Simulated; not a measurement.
# In12Co4, PBE: a self-consistent calculation at fixed positions

Program: an electronic-structure code (development build), plane waves with its own PAW datasets. The cell matches entry 1536086 of the Crystallography Open Database, at 0.971 times its volume per atom.

## Input

Lengths are in Å, energies in eV and positions fractional. Keys for the starting density, mixing and convergence are left out.

```yaml
crystal:
  lattice:
    - [6.767498, 0.0, 0.0]
    - [0.0, 6.767498, 0.0]
    - [0.0, 0.0, 7.022877]
  atoms:
    - { symbol: In, position: [0.0, 0.5, 0.0] }
    - { symbol: In, position: [0.0, 0.5, 0.5] }
    - { symbol: In, position: [0.5, 0.0, 0.5] }
    - { symbol: In, position: [0.5, 0.0, 0.0] }
    - { symbol: Co, position: [0.34999, 0.34999, 0.0] }
    - { symbol: Co, position: [0.15001, 0.84999, 0.5] }
    - { symbol: Co, position: [0.65001, 0.65001, 0.0] }
    - { symbol: Co, position: [0.84999, 0.15001, 0.5] }
    - { symbol: In, position: [0.15459, 0.15459, 0.25514] }
    - { symbol: In, position: [0.34541, 0.65459, 0.75514] }
    - { symbol: In, position: [0.84541, 0.84541, 0.25514] }
    - { symbol: In, position: [0.65459, 0.34541, 0.75514] }
    - { symbol: In, position: [0.65459, 0.34541, 0.24486] }
    - { symbol: In, position: [0.84541, 0.84541, 0.74486] }
    - { symbol: In, position: [0.34541, 0.65459, 0.24486] }
    - { symbol: In, position: [0.15459, 0.15459, 0.74486] }
kpoints:
  mp_grid: { grid: [3, 3, 3], shift: [0.5, 0.5, 0.0] }
magnetization:
  spin_polarized: false
scf:
  occupations: { method: fermi_dirac }
  lower_state_search: "off"
hamiltonian:
  pseudopotentials: { kind: paw }
  xc: pbe
basis:
  ecutwfc: 420
```

## Result

- Free energy: -87678.8855 eV per cell, -5479.9303 eV per atom (its zero depends on the PAW datasets)
- Energy extrapolated to zero smearing: -87678.7738 eV per cell
- Valence electrons: 224
- k-points at the start of the run: 6
- Spin: not polarised

Electrons near each atom are the smooth valence density's integral over a sphere (radii in Å: In 1.40, Co 1.39). The spheres may overlap, only waves up to 11 Å⁻¹ are summed, and the values aren't ionic charges.

| Atom | Electrons |
|---|---|
| In 1 | 11.59 |
| In 2 | 11.59 |
| In 3 | 11.59 |
| In 4 | 11.59 |
| Co 5 | 16.84 |
| Co 6 | 16.84 |
| Co 7 | 16.84 |
| Co 8 | 16.84 |
| In 9 | 11.55 |
| In 10 | 11.55 |
| In 11 | 11.55 |
| In 12 | 11.55 |
| In 13 | 11.55 |
| In 14 | 11.55 |
| In 15 | 11.55 |
| In 16 | 11.55 |

Long-wave Fourier components of the smooth valence density, as its integral over the cell times exp(-iG·r), in electrons:

| h k l | d, Å | Re | Im |
|---|---|---|---|
| 0 1 1 | 4.873 | -37.0 | 0.00 |
| 0 1 -1 | 4.873 | -37.0 | 0.00 |
| 1 0 1 | 4.873 | -37.0 | 0.00 |
| 1 0 -1 | 4.873 | -37.0 | 0.00 |
| 1 1 0 | 4.785 | 5.97 | 0.00 |
| 1 -1 0 | 4.785 | 5.97 | 0.00 |
| 1 1 1 | 3.955 | -35.8 | 0.00 |
| 1 1 -1 | 3.955 | -35.8 | 0.00 |
| 1 -1 1 | 3.955 | 35.8 | 0.00 |
| 1 -1 -1 | 3.955 | 35.8 | 0.00 |
| 0 0 2 | 3.511 | 20.4 | 0.00 |
| 0 2 0 | 3.384 | -7.69 | 0.00 |
| 2 0 0 | 3.384 | -7.69 | 0.00 |
| 1 2 0 | 3.026 | -7.64 | 0.00 |

This state isn't known to be the ground state.
